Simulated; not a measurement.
# Ag2Al2S4, r2SCAN: a self-consistent calculation at fixed positions

Program: an electronic-structure code (development build), plane waves with its own PAW datasets. The cell is strained, with displaced atoms. It was generated, and needn't be a real material.

## Input

Lengths are in Å, energies in eV and positions fractional. Keys for the starting density, mixing and convergence are left out.

```yaml
crystal:
  lattice:
    - [0.016997, 5.527766, 7.0e-05]
    - [5.530126, 0.016997, 0.075411]
    - [2.705632, 2.772319, -4.881936]
  atoms:
    - { symbol: Ag, position: [0.99608, 0.018485, 0.992851] }
    - { symbol: Ag, position: [0.743712, 0.263922, 0.50175] }
    - { symbol: Al, position: [0.497496, 0.483805, 0.000844] }
    - { symbol: Al, position: [0.244546, 0.752406, 0.492041] }
    - { symbol: S, position: [0.379548, 0.408082, 0.755897] }
    - { symbol: S, position: [0.558383, 0.12903, 0.259255] }
    - { symbol: S, position: [0.897476, 0.820348, 0.724784] }
    - { symbol: S, position: [0.191917, 0.612756, 0.252768] }
kpoints:
  mp_grid: { grid: [4, 4, 4], shift: [0.5, 0.5, 0.5] }
magnetization:
  spin_polarized: false
scf:
  occupations: { method: fermi_dirac }
  lower_state_search: "off"
hamiltonian:
  pseudopotentials: { kind: paw }
  xc: r2scan
basis:
  ecutwfc: 500
```

## Result

- Free energy: -19917.5564 eV per cell, -2489.6945 eV per atom (its zero depends on the PAW datasets)
- Energy extrapolated to zero smearing: -19917.5564 eV per cell
- Valence electrons: 68
- k-points at the start of the run: 32
- Spin: not polarised

Electrons near each atom are the smooth valence density's integral over a sphere (radii in Å: Ag 1.40, Al 1.40, S 1.32). The spheres may overlap, only waves up to 11 Å⁻¹ are summed, and the values aren't ionic charges.

| Atom | Electrons |
|---|---|
| Ag 1 | 18.09 |
| Ag 2 | 18.18 |
| Al 3 | 3.07 |
| Al 4 | 3.19 |
| S 5 | 5.74 |
| S 6 | 5.71 |
| S 7 | 5.68 |
| S 8 | 5.72 |

Long-wave Fourier components of the smooth valence density, as the integral over the cell of the density times exp(-iG·r), in electrons:

| h k l | d, Å | Re | Im |
|---|---|---|---|
| 0 0 1 | 4.918 | -0.89 | 0.77 |
| 0 1 0 | 4.877 | 10.9 | -15.2 |
| 1 0 1 | 4.819 | 12.2 | -11.1 |
| 1 0 0 | 4.819 | 11.7 | 11.9 |
| 0 1 1 | 4.764 | 13.6 | 11.0 |
| 1 1 1 | 3.921 | -0.05 | -0.17 |
| 1 -1 0 | 3.897 | 0.29 | -0.89 |
| 1 1 0 | 3.095 | 26.9 | 9.13 |
| 1 -1 1 | 3.084 | 27.4 | 14.4 |
| 1 1 2 | 3.037 | 26.7 | -11.0 |
| 1 -1 -1 | 3.026 | 25.2 | -6.62 |
| 0 1 -1 | 2.855 | 13.4 | 10.3 |
| 1 0 2 | 2.820 | 13.4 | 13.9 |
| 1 0 -1 | 2.820 | 13.3 | -13.9 |

This state isn't known to be the ground state.
